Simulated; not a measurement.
# Rh4S7, PBE: a self-consistent calculation at fixed positions

Program: an electronic-structure code (development build), plane waves with its own PAW datasets. The cell is a crystal's, with a point defect. It was generated, and needn't be a real material.

## Input

Lengths are in Å, energies in eV and positions fractional. Keys for the starting density, mixing and convergence are left out.

```yaml
crystal:
  lattice:
    - [5.642623, -0.008014, -0.002365]
    - [-0.008014, 5.655908, 0.000521]
    - [-0.002365, 0.000521, 5.648375]
  atoms:
    - { symbol: Rh, position: [0.99761, 0.012859, 0.012583] }
    - { symbol: Rh, position: [0.522644, 0.004251, 0.478586] }
    - { symbol: Rh, position: [0.513759, 0.515546, 0.026086] }
    - { symbol: Rh, position: [0.945002, 0.520304, 0.492328] }
    - { symbol: S, position: [0.418118, 0.363239, 0.349748] }
    - { symbol: S, position: [0.117145, 0.603867, 0.874458] }
    - { symbol: S, position: [0.876797, 0.117205, 0.623137] }
    - { symbol: S, position: [0.603353, 0.613534, 0.604644] }
    - { symbol: S, position: [0.877423, 0.36442, 0.135541] }
    - { symbol: S, position: [0.145088, 0.890072, 0.32779] }
    - { symbol: S, position: [0.417168, 0.11231, 0.887855] }
kpoints:
  mp_grid: { grid: [3, 3, 3], shift: [0.5, 0.0, 0.5] }
magnetization:
  spin_polarized: false
scf:
  occupations: { method: fermi_dirac }
  lower_state_search: "off"
hamiltonian:
  pseudopotentials: { kind: paw }
  xc: pbe
basis:
  ecutwfc: 420
```

## Result

- Free energy: -31927.0052 eV per cell, -2902.4550 eV per atom (its zero depends on the PAW datasets)
- Energy extrapolated to zero smearing: -31926.8955 eV per cell
- Valence electrons: 110
- k-points at the start of the run: 14
- Spin: not polarised

Electrons near each atom are the smooth valence density's integral over a sphere (radii in Å: Rh 1.40, S 1.32). The spheres may overlap, only waves up to 11 Å⁻¹ are summed, and the values aren't ionic charges.

| Atom | Electrons |
|---|---|
| Rh 1 | 16.65 |
| Rh 2 | 16.55 |
| Rh 3 | 16.56 |
| Rh 4 | 16.65 |
| S 5 | 5.74 |
| S 6 | 5.32 |
| S 7 | 5.46 |
| S 8 | 5.70 |
| S 9 | 5.66 |
| S 10 | 5.60 |
| S 11 | 5.20 |

Long-wave Fourier components of the smooth valence density, as its integral over the cell times exp(-iG·r), in electrons:

| h k l | d, Å | Re | Im |
|---|---|---|---|
| 0 1 0 | 5.656 | -2.50 | -2.67 |
| 0 0 1 | 5.648 | -2.11 | -5.19 |
| 1 0 0 | 5.643 | 0.50 | 6.41 |
| 1 -1 0 | 4.000 | 0.12 | -6.95 |
| 0 1 1 | 3.997 | -2.83 | -1.60 |
| 0 1 -1 | 3.996 | 0.77 | -3.96 |
| 1 0 -1 | 3.994 | 4.77 | -8.25 |
| 1 0 1 | 3.990 | 1.49 | -6.82 |
| 1 1 0 | 3.989 | 4.84 | -3.82 |
| 1 -1 -1 | 3.266 | 38.8 | 4.57 |
| 1 -1 1 | 3.263 | 31.5 | 1.50 |
| 1 1 -1 | 3.259 | 39.3 | 2.81 |
| 1 1 1 | 3.258 | 36.5 | -4.53 |
| 0 2 0 | 2.828 | 41.3 | -8.91 |

This state isn't known to be the ground state.
